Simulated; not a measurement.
# Ti2F2Ge2, PBE: a self-consistent calculation at fixed positions

Program: an electronic-structure code (development build), plane waves with its own PAW datasets. The cell is a known structure type with other elements put in, at an estimated volume. It was generated, and needn't be a real material.

## Input

Lengths are in Å, energies in eV and positions fractional. Keys for the starting density, mixing and convergence are left out.

```yaml
crystal:
  lattice:
    - [3.573743, 0.0, 0.0]
    - [0.0, 3.047737, 0.0]
    - [0.0, 0.0, 7.582486]
  atoms:
    - { symbol: Ti, position: [0.0, 0.5, 0.08] }
    - { symbol: Ti, position: [0.5, 0.0, 0.92] }
    - { symbol: F, position: [0.0, 0.0, 0.95] }
    - { symbol: F, position: [0.5, 0.5, 0.05] }
    - { symbol: Ge, position: [0.0, 0.0, 0.33] }
    - { symbol: Ge, position: [0.5, 0.5, 0.67] }
kpoints:
  mp_grid: { grid: [5, 6, 3], shift: [0.5, 0.5, 0.5] }
magnetization:
  spin_polarized: false
scf:
  occupations: { method: cold, width: 0.1223 }
  lower_state_search: "off"
hamiltonian:
  pseudopotentials: { kind: paw }
  xc: pbe
total_charge: -1
basis:
  ecutwfc: 420
```

## Result

- Free energy: -15186.4680 eV per cell, -2531.0780 eV per atom (its zero depends on the PAW datasets)
- Energy extrapolated to zero smearing: -15186.4682 eV per cell
- Valence electrons: 67
- k-points at the start of the run: 18
- Spin: not polarised

Electrons near each atom are the smooth valence density's integral over a sphere (radii in Å: Ti 1.40, F 0.96, Ge 1.40). The spheres may overlap, only waves up to 11 Å⁻¹ are summed, and the values aren't ionic charges.

| Atom | Electrons |
|---|---|
| Ti 1 | 13.43 |
| Ti 2 | 13.43 |
| F 3 | 7.15 |
| F 4 | 7.15 |
| Ge 5 | 13.02 |
| Ge 6 | 13.02 |

Long-wave Fourier components of the smooth valence density, as its integral over the cell times exp(-iG·r), in electrons:

| h k l | d, Å | Re | Im |
|---|---|---|---|
| 0 0 1 | 7.582 | 19.2 | 0.00 |
| 0 0 2 | 3.791 | 6.90 | 0.00 |
| 1 0 1 | 3.233 | 0.00 | -22.0 |
| 1 0 -1 | 3.233 | 0.00 | 22.0 |
| 0 1 1 | 2.828 | 0.00 | -6.33 |
| 0 1 -1 | 2.828 | 0.00 | 6.33 |
| 1 0 2 | 2.600 | 0.00 | 9.47 |
| 1 0 -2 | 2.600 | 0.00 | -9.47 |
| 0 0 3 | 2.527 | 23.6 | 0.00 |
| 0 1 2 | 2.375 | 0.00 | 29.4 |
| 0 1 -2 | 2.375 | 0.00 | -29.4 |
| 1 1 0 | 2.319 | 13.7 | 0.00 |
| 1 -1 0 | 2.319 | 13.7 | 0.00 |
| 1 1 1 | 2.218 | -9.08 | 0.00 |

This state isn't known to be the ground state.
